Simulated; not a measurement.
# Nb6Pb2, PBE: a self-consistent calculation at fixed positions

Program: an electronic-structure code (development build), plane waves with its own PAW datasets. The cell is strained, with displaced atoms. It was generated, and needn't be a real material.

## Input

Lengths are in Å, energies in eV and positions fractional. Keys for the starting density, mixing and convergence are left out.

```yaml
crystal:
  lattice:
    - [5.462221, 0.048632, 0.136128]
    - [0.048632, 5.369423, -0.093413]
    - [0.136128, -0.093413, 5.34884]
  atoms:
    - { symbol: Nb, position: [0.247537, 0.044685, 0.54405] }
    - { symbol: Nb, position: [0.465043, 0.776987, 0.032138] }
    - { symbol: Nb, position: [0.728535, 0.982659, 0.503194] }
    - { symbol: Nb, position: [0.479153, 0.274052, 0.974216] }
    - { symbol: Nb, position: [0.992243, 0.519319, 0.739408] }
    - { symbol: Nb, position: [0.959503, 0.462022, 0.202021] }
    - { symbol: Pb, position: [0.025776, 0.007044, 0.011814] }
    - { symbol: Pb, position: [0.492624, 0.519132, 0.550721] }
kpoints:
  mp_grid: { grid: [4, 4, 4], shift: [0.5, 0.0, 0.5] }
magnetization:
  spin_polarized: false
scf:
  occupations: { method: fermi_dirac }
  lower_state_search: "off"
hamiltonian:
  pseudopotentials: { kind: paw }
  xc: pbe
basis:
  ecutwfc: 420
```

## Result

- Free energy: -51123.4503 eV per cell, -6390.4313 eV per atom (its zero depends on the PAW datasets)
- Energy extrapolated to zero smearing: -51123.3216 eV per cell
- Valence electrons: 106
- k-points at the start of the run: 32
- Spin: not polarised

Electrons near each atom are the smooth valence density's integral over a sphere (radii in Å: Nb 1.40, Pb 1.40). The spheres may overlap, only waves up to 11 Å⁻¹ are summed, and the values aren't ionic charges.

| Atom | Electrons |
|---|---|
| Nb 1 | 11.45 |
| Nb 2 | 11.41 |
| Nb 3 | 11.33 |
| Nb 4 | 11.48 |
| Nb 5 | 11.45 |
| Nb 6 | 11.45 |
| Pb 7 | 12.48 |
| Pb 8 | 12.43 |

Long-wave Fourier components of the smooth valence density, as its integral over the cell times exp(-iG·r), in electrons:

| h k l | d, Å | Re | Im |
|---|---|---|---|
| 1 0 0 | 5.456 | -1.41 | -2.96 |
| 0 1 0 | 5.366 | 0.15 | -2.16 |
| 0 0 1 | 5.341 | 3.01 | 5.80 |
| 1 0 1 | 3.918 | 8.15 | -6.43 |
| 1 1 0 | 3.863 | -1.53 | -6.04 |
| 0 1 -1 | 3.855 | -0.57 | 1.31 |
| 1 -1 0 | 3.790 | 2.77 | -1.08 |
| 1 0 -1 | 3.723 | 0.69 | -0.96 |
| 0 1 1 | 3.720 | 0.17 | -3.01 |
| 1 -1 1 | 3.183 | 1.08 | 0.09 |
| 1 1 1 | 3.146 | -1.68 | -2.18 |
| 1 1 -1 | 3.115 | 7.34 | -2.47 |
| 1 -1 -1 | 3.006 | -8.20 | -5.82 |
| 2 0 0 | 2.728 | 24.0 | 4.44 |

This state isn't known to be the ground state.
